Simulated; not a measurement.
# CrN, a composed functional: a self-consistent calculation at fixed positions

Program: an electronic-structure code (development build), plane waves with its own PAW datasets. The system is an isolated atom, molecule or cluster in a periodic box.

## Input

Lengths are in Å, energies in eV and positions fractional. Keys for the starting density, mixing and convergence are left out.

```yaml
crystal:
  lattice:
    - [11.219795, 0.0, 0.0]
    - [0.0, 11.778191, 0.0]
    - [0.0, 0.0, 12.815599]
  atoms:
    - { symbol: Cr, position: [0.619396, 0.325671, 0.317819] }
    - { symbol: "N", position: [0.553801, 0.190759, 0.20431] }
kpoints:
  mp_grid: { grid: [1, 1, 1], shift: [0.0, 0.0, 0.0] }
magnetization:
  spin_polarized: false
scf:
  occupations: { method: fermi_dirac }
  lower_state_search: "off"
hamiltonian:
  pseudopotentials: { kind: paw }
  xc: { exchange: rpw86, correlation: pbe }
basis:
  ecutwfc: 420
```

## Result

- Free energy: -3779.0665 eV per cell, -1889.5332 eV per atom (its zero depends on the PAW datasets)
- Energy extrapolated to zero smearing: -3778.8496 eV per cell
- Valence electrons: 19
- k-points at the start of the run: 1
- Spin: not polarised

Electrons near each atom are the smooth valence density's integral over a sphere (radii in Å: Cr 1.40, N 1.02). The spheres may overlap, only waves up to 11 Å⁻¹ are summed, and the values aren't ionic charges.

| Atom | Electrons |
|---|---|
| Cr 1 | 12.62 |
| N 2 | 4.18 |

Long-wave Fourier components of the smooth valence density, as its integral over the cell times exp(-iG·r), in electrons:

| h k l | d, Å | Re | Im |
|---|---|---|---|
| 0 0 1 | 12.816 | -3.96 | -17.1 |
| 0 1 0 | 11.778 | -4.10 | -16.6 |
| 1 0 0 | 11.220 | -14.5 | 10.7 |
| 0 1 1 | 8.672 | -12.1 | 6.96 |
| 0 1 -1 | 8.672 | 17.9 | -0.20 |
| 1 0 1 | 8.442 | 12.1 | 10.0 |
| 1 0 -1 | 8.442 | -7.03 | -16.2 |
| 1 1 0 | 8.124 | 11.8 | 9.40 |
| 1 -1 0 | 8.124 | -6.74 | -16.1 |
| 1 1 1 | 6.861 | 3.74 | -11.0 |
| 1 1 -1 | 6.861 | -13.4 | 10.1 |
| 1 -1 1 | 6.861 | -13.9 | 10.0 |
| 1 -1 -1 | 6.861 | 15.0 | -2.26 |
| 0 0 2 | 6.408 | -12.2 | 6.64 |

This state isn't known to be the ground state.
